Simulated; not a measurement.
# TiO3Eu, a composed functional: a self-consistent calculation at fixed positions

Program: an electronic-structure code (development build), plane waves with its own PAW datasets. The cell is strained, with displaced atoms. It was generated, and needn't be a real material.

## Input

Lengths are in Å, energies in eV and positions fractional. Keys for the starting density, mixing and convergence are left out.

```yaml
crystal:
  lattice:
    - [3.96875, -0.046207, -0.013406]
    - [-0.046207, 3.936704, 0.020781]
    - [-0.013406, 0.020781, 3.973843]
  atoms:
    - { symbol: Ti, position: [0.512261, 0.495963, 0.473538], spin: 1.0 }
    - { symbol: O, position: [0.511488, 0.480755, 0.974684] }
    - { symbol: O, position: [0.9958, 0.546025, 0.472664] }
    - { symbol: O, position: [0.491252, 0.982148, 0.486168] }
    - { symbol: Eu, position: [0.024453, 0.013862, 0.975513], spin: -7.0 }
kpoints:
  mp_grid: { grid: [5, 5, 5], shift: [0, 0, 0] }
magnetization:
  spin_polarized: true
scf:
  occupations: { method: fermi_dirac, width: 0.0705 }
hamiltonian:
  pseudopotentials: { kind: paw }
  xc:
    exchange: pbe
    correlation: pbe
    exx: { coeff: 0.322, omega: 0.172 }
basis:
  ecutwfc: 420
```

## Result

- Free energy: -12978.3742 eV per cell, -2595.6748 eV per atom (its zero depends on the PAW datasets)
- Energy extrapolated to zero smearing: -12978.3742 eV per cell
- Valence electrons: 47
- k-points at the start of the run: 63
- Spin: collinear
- Total spin moment of the cell: about -7.0 μB

Electrons near each atom are the smooth valence density's integral over a sphere (radii in Å: Ti 1.40, O 0.95, Eu 1.40). The spheres may overlap, only waves up to 11 Å⁻¹ are summed, and the values aren't ionic charges. The spin moments are the program's own, from other spheres that don't overlap.

| Atom | Electrons | Spin moment, μB |
|---|---|---|
| Ti 1 | 11.73 | -0.02 |
| O 2 | 5.77 | 0.02 |
| O 3 | 5.76 | 0.01 |
| O 4 | 5.77 | 0.01 |
| Eu 5 | 14.82 | -6.83 |

Long-wave Fourier components of the smooth valence density, as the integral over the cell of the density times exp(-iG·r), in electrons:

| h k l | d, Å | Re | Im |
|---|---|---|---|
| 0 0 1 | 3.974 | -1.69 | -0.08 |
| 1 0 0 | 3.968 | -1.80 | -0.94 |
| 0 1 0 | 3.936 | -1.53 | 0.19 |
| 1 -1 0 | 2.827 | 11.8 | -3.27 |
| 1 0 -1 | 2.817 | 11.2 | -2.95 |
| 0 1 1 | 2.811 | 11.7 | -0.70 |
| 1 0 1 | 2.799 | 11.6 | -0.04 |
| 0 1 -1 | 2.782 | 10.7 | -5.02 |
| 1 1 0 | 2.762 | 11.3 | -1.93 |
| 1 -1 -1 | 2.317 | 12.7 | -1.42 |
| 1 -1 1 | 2.291 | 12.3 | 1.99 |
| 1 1 1 | 2.271 | 12.4 | 0.07 |
| 1 1 -1 | 2.265 | 11.8 | -3.22 |
| 0 0 2 | 1.987 | 18.8 | 5.83 |

This state isn't known to be the ground state. A hybrid can settle in a wrong state on a partly filled d or f shell, so these values are doubtful.
